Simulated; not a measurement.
# P4O10, a composed functional: a self-consistent calculation at fixed positions

Program: an electronic-structure code (development build), plane waves with its own PAW datasets. The cell is strained, with displaced atoms. It was generated, and needn't be a real material.

## Input

Lengths are in Å, energies in eV and positions fractional. Keys for the starting density, mixing and convergence are left out.

```yaml
crystal:
  lattice:
    - [0.035107, 4.025876, 2.594302]
    - [-0.011045, -4.061763, 2.649617]
    - [8.161767, 0.064335, -2.58468]
  atoms:
    - { symbol: P, position: [0.33437, 0.000128, 0.352308] }
    - { symbol: P, position: [0.682179, 0.991549, 0.646015] }
    - { symbol: P, position: [0.756535, 0.93398, 0.161336] }
    - { symbol: P, position: [0.742262, 0.602469, 0.843403] }
    - { symbol: O, position: [0.49883, 0.333441, 0.387004] }
    - { symbol: O, position: [0.96125, 0.141768, 0.609448] }
    - { symbol: O, position: [0.8781, 0.218463, 0.119189] }
    - { symbol: O, position: [0.097976, 0.764139, 0.886502] }
    - { symbol: O, position: [0.48022, 0.841944, 0.23658] }
    - { symbol: O, position: [0.583916, 0.221717, 0.760474] }
    - { symbol: O, position: [0.971337, 0.852889, 0.272806] }
    - { symbol: O, position: [0.56691, 0.723649, 0.728813] }
    - { symbol: O, position: [0.336389, 0.843115, 0.496924] }
    - { symbol: O, position: [0.61097, 0.596751, 0.999844] }
kpoints:
  mp_grid: { grid: [4, 4, 3], shift: [0.0, 0.5, 0.5] }
magnetization:
  spin_polarized: false
scf:
  occupations: { method: fermi_dirac }
  lower_state_search: "off"
hamiltonian:
  pseudopotentials: { kind: paw }
  xc: { exchange: { slater: 0.38, pbe: 0.62 }, correlation: lyp }
basis:
  ecutwfc: 420
```

## Result

- Free energy: -8563.7010 eV per cell, -611.6929 eV per atom (its zero depends on the PAW datasets)
- Energy extrapolated to zero smearing: -8563.7010 eV per cell
- Valence electrons: 80
- k-points at the start of the run: 24
- Spin: not polarised

Electrons near each atom are the smooth valence density's integral over a sphere (radii in Å: P 1.39, O 0.95). The spheres may overlap, only waves up to 11 Å⁻¹ are summed, and the values aren't ionic charges.

| Atom | Electrons |
|---|---|
| P 1 | 9.91 |
| P 2 | 9.67 |
| P 3 | 9.99 |
| P 4 | 9.19 |
| O 5 | 5.92 |
| O 6 | 6.00 |
| O 7 | 5.94 |
| O 8 | 5.80 |
| O 9 | 6.14 |
| O 10 | 5.95 |
| O 11 | 6.12 |
| O 12 | 6.11 |
| O 13 | 5.94 |
| O 14 | 5.92 |

Long-wave Fourier components of the smooth valence density, as its integral over the cell times exp(-iG·r), in electrons:

| h k l | d, Å | Re | Im |
|---|---|---|---|
| 0 0 1 | 8.173 | -1.42 | -0.43 |
| 0 1 0 | 4.275 | 12.2 | 9.74 |
| 0 1 -1 | 4.272 | -10.2 | 11.7 |
| 1 0 0 | 4.238 | -10.2 | 10.9 |
| 1 0 -1 | 4.209 | 9.74 | 11.5 |
| 0 0 2 | 4.087 | -10.0 | 0.24 |
| 1 -1 0 | 4.043 | -0.18 | 0.60 |
| 1 -1 1 | 3.641 | 3.51 | -1.06 |
| 1 -1 -1 | 3.608 | 3.16 | -0.19 |
| 0 1 1 | 3.439 | -7.71 | -0.07 |
| 0 1 -2 | 3.433 | 0.55 | 5.62 |
| 1 0 1 | 3.433 | 1.39 | 6.56 |
| 1 0 -2 | 3.387 | -6.71 | -0.27 |
| 1 -1 2 | 2.891 | 22.6 | -0.60 |

This state isn't known to be the ground state.
